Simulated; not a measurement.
# Co2O2Br2, PBE: a self-consistent calculation at fixed positions

Program: an electronic-structure code (development build), plane waves with its own PAW datasets. The cell is a known structure type with other elements put in, at an estimated volume. It was generated, and needn't be a real material.

## Input

Lengths are in Å, energies in eV and positions fractional. Keys for the starting density, mixing and convergence are left out.

```yaml
crystal:
  lattice:
    - [3.684936, 0.0, 0.0]
    - [0.0, 3.29936, 0.0]
    - [0.0, 0.0, 8.223996]
  atoms:
    - { symbol: Co, position: [0.25, 0.25, 0.104], spin: 3, spin_axis: [0.44721, 0.0, 0.89443] }
    - { symbol: Co, position: [0.75, 0.75, 0.896], spin: 3, spin_axis: [0.44721, 0.0, -0.89443] }
    - { symbol: O, position: [0.25, 0.75, 0.963] }
    - { symbol: O, position: [0.75, 0.25, 0.037] }
    - { symbol: Br, position: [0.25, 0.75, 0.328] }
    - { symbol: Br, position: [0.75, 0.25, 0.672] }
kpoints:
  mp_grid: { grid: [5, 6, 3], shift: [0.5, 0.0, 0.0] }
magnetization:
  noncollinear: true
  spin_orbit: false
scf:
  occupations: { method: fermi_dirac }
hamiltonian:
  pseudopotentials: { kind: paw }
  xc: pbe
basis:
  ecutwfc: 420
```

## Result

- Free energy: -16952.1320 eV per cell, -2825.3553 eV per atom (its zero depends on the PAW datasets)
- Energy extrapolated to zero smearing: -16952.0724 eV per cell
- Valence electrons: 60
- k-points at the start of the run: 24
- Spin: spinor wavefunctions, with every site's spin moment under 0.01 μB

Electrons near each atom are the smooth valence density's integral over a sphere (radii in Å: Co 1.39, O 0.95, Br 1.40). The spheres may overlap, only waves up to 11 Å⁻¹ are summed, and the values aren't ionic charges.

| Atom | Electrons |
|---|---|
| Co 1 | 17.11 |
| Co 2 | 17.11 |
| O 3 | 5.64 |
| O 4 | 5.64 |
| Br 5 | 6.04 |
| Br 6 | 6.04 |

Long-wave Fourier components of the smooth valence density, as its integral over the cell times exp(-iG·r), in electrons:

| h k l | d, Å | Re | Im |
|---|---|---|---|
| 0 0 1 | 8.224 | 31.0 | 0.00 |
| 0 0 2 | 4.112 | 11.5 | 0.00 |
| 1 0 1 | 3.363 | -19.7 | 0.00 |
| 1 0 -1 | 3.363 | 19.7 | 0.00 |
| 0 1 1 | 3.062 | -12.2 | 0.00 |
| 0 1 -1 | 3.062 | 12.2 | 0.00 |
| 1 0 2 | 2.744 | -15.5 | 0.00 |
| 1 0 -2 | 2.744 | 15.5 | 0.00 |
| 0 0 3 | 2.741 | 1.99 | 0.00 |
| 0 1 2 | 2.573 | -29.1 | 0.00 |
| 0 1 -2 | 2.573 | 29.1 | 0.00 |
| 1 1 0 | 2.458 | -11.3 | 0.00 |
| 1 -1 0 | 2.458 | 11.3 | 0.00 |
| 1 1 1 | 2.355 | -11.6 | 0.00 |

This state isn't known to be the ground state.
